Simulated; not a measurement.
# Mo2As4, PBE: a self-consistent calculation at fixed positions

Program: an electronic-structure code (development build), plane waves with its own PAW datasets. The cell is a slab in vacuum. It was generated, and needn't be a real material.

## Input

Lengths are in Å, energies in eV and positions fractional. Keys for the starting density, mixing and convergence are left out.

```yaml
crystal:
  lattice:
    - [5.100498, 0.0, 0.0]
    - [-1.42191, 6.821526, 0.0]
    - [0.0, 0.0, 16.50247615]
  atoms:
    - { symbol: Mo, position: [0.291196, 0.746683, 0.51105067] }
    - { symbol: Mo, position: [0.429875, 0.386937, 0.57200789] }
    - { symbol: As, position: [0.071714, 0.054444, 0.57392677] }
    - { symbol: As, position: [0.644484, 0.081613, 0.51638957] }
    - { symbol: As, position: [0.745435, 0.634463, 0.46154778] }
    - { symbol: As, position: [0.173506, 0.401624, 0.42607324] }
kpoints:
  mp_grid: { grid: [4, 3, 1], shift: [0.5, 0.0, 0.0] }
magnetization:
  spin_polarized: false
scf:
  occupations: { method: fermi_dirac }
hamiltonian:
  pseudopotentials: { kind: paw }
  xc: pbe
basis:
  ecutwfc: 420
```

## Result

- Free energy: -29330.2384 eV per cell, -4888.3731 eV per atom (its zero depends on the PAW datasets)
- Energy extrapolated to zero smearing: -29330.1090 eV per cell
- Valence electrons: 88
- k-points at the start of the run: 6
- Spin: not polarised

Electrons near each atom are the smooth valence density's integral over a sphere (radii in Å: Mo 1.40, As 1.40). The spheres may overlap, only waves up to 11 Å⁻¹ are summed, and the values aren't ionic charges.

| Atom | Electrons |
|---|---|
| Mo 1 | 12.33 |
| Mo 2 | 12.31 |
| As 3 | 13.95 |
| As 4 | 13.96 |
| As 5 | 13.81 |
| As 6 | 13.68 |

Long-wave Fourier components of the smooth valence density, as its integral over the cell times exp(-iG·r), in electrons:

| h k l | d, Å | Re | Im |
|---|---|---|---|
| 0 0 1 | 16.503 | -81.3 | 4.86 |
| 0 0 2 | 8.251 | 63.7 | -8.11 |
| 0 1 0 | 6.822 | -4.86 | -4.64 |
| 0 1 1 | 6.304 | 8.01 | 12.9 |
| 0 1 -1 | 6.304 | -0.28 | -7.20 |
| 0 0 3 | 5.501 | -40.6 | 8.94 |
| 0 1 2 | 5.258 | -8.62 | -15.9 |
| 0 1 -2 | 5.258 | 6.18 | 19.6 |
| 1 0 0 | 4.993 | -3.61 | -9.39 |
| 1 0 1 | 4.779 | 6.53 | 4.77 |
| 1 0 -1 | 4.779 | 2.08 | 9.93 |
| 1 -1 0 | 4.489 | 12.0 | 7.87 |
| 1 -1 1 | 4.332 | -4.73 | -2.22 |
| 1 -1 -1 | 4.332 | -13.7 | -11.9 |

This state isn't known to be the ground state.
